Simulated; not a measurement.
# Na2Al2H8, PBE: a self-consistent calculation at fixed positions

Program: an electronic-structure code (development build), plane waves with its own PAW datasets. The cell is strained, with displaced atoms. It was generated, and needn't be a real material.

## Input

Lengths are in Å, energies in eV and positions fractional. Keys for the starting density, mixing and convergence are left out.

```yaml
crystal:
  lattice:
    - [0.124954, 4.979926, -0.022803]
    - [4.950505, 0.124954, 0.035791]
    - [2.498604, 2.577367, -5.427016]
  atoms:
    - { symbol: Na, position: [0.374529, 0.092012, 0.754678] }
    - { symbol: Na, position: [0.614865, 0.901321, 0.25985] }
    - { symbol: Al, position: [0.87293, 0.62639, 0.750432] }
    - { symbol: Al, position: [0.134511, 0.381979, 0.264337] }
    - { symbol: H, position: [0.633368, 0.292174, 0.914355] }
    - { symbol: H, position: [0.839188, 0.454404, 0.407168] }
    - { symbol: H, position: [0.927615, 0.782862, 0.940337] }
    - { symbol: H, position: [0.246521, 0.146923, 0.431351] }
    - { symbol: H, position: [0.383483, 0.682155, 0.099926] }
    - { symbol: H, position: [0.179014, 0.543503, 0.585807] }
    - { symbol: H, position: [0.077754, 0.226289, 0.086526] }
    - { symbol: H, position: [0.680668, 0.851816, 0.61545] }
kpoints:
  mp_grid: { grid: [4, 4, 4], shift: [0.0, 0.5, 0.5] }
magnetization:
  spin_polarized: false
scf:
  occupations: { method: fermi_dirac }
  lower_state_search: "off"
hamiltonian:
  pseudopotentials: { kind: paw }
  xc: pbe
basis:
  ecutwfc: 420
```

## Result

- Free energy: -4175.8486 eV per cell, -347.9874 eV per atom (its zero depends on the PAW datasets)
- Energy extrapolated to zero smearing: -4175.8486 eV per cell
- Valence electrons: 32
- k-points at the start of the run: 32
- Spin: not polarised

Electrons near each atom are the smooth valence density's integral over a sphere (radii in Å: Na 1.40, Al 1.40, H 0.66). The spheres may overlap, only waves up to 11 Å⁻¹ are summed, and the values aren't ionic charges.

| Atom | Electrons |
|---|---|
| Na 1 | 8.27 |
| Na 2 | 8.24 |
| Al 3 | 2.26 |
| Al 4 | 2.62 |
| H 5 | 0.67 |
| H 6 | 0.75 |
| H 7 | 0.66 |
| H 8 | 0.75 |
| H 9 | 0.69 |
| H 10 | 0.71 |
| H 11 | 0.67 |
| H 12 | 0.71 |

Long-wave Fourier components of the smooth valence density, as the integral over the cell of the density times exp(-iG·r), in electrons:

| h k l | d, Å | Re | Im |
|---|---|---|---|
| 0 0 1 | 5.433 | -0.26 | -0.02 |
| 1 0 1 | 4.540 | 7.17 | -0.01 |
| 0 1 0 | 4.526 | 9.56 | 0.21 |
| 1 0 0 | 4.507 | -8.27 | -0.51 |
| 0 1 1 | 4.476 | 5.95 | 0.30 |
| 1 1 1 | 3.599 | 2.68 | 0.28 |
| 1 -1 0 | 3.422 | -2.79 | 0.43 |
| 1 1 0 | 3.006 | -14.8 | -0.97 |
| 1 1 2 | 2.995 | 13.7 | -0.33 |
| 0 1 -1 | 2.943 | -5.88 | -0.64 |
| 1 0 2 | 2.942 | 7.99 | -0.37 |
| 1 -1 1 | 2.918 | 14.1 | -0.72 |
| 1 0 -1 | 2.915 | -7.35 | -0.06 |
| 0 1 2 | 2.902 | -9.13 | 0.45 |

This state isn't known to be the ground state.
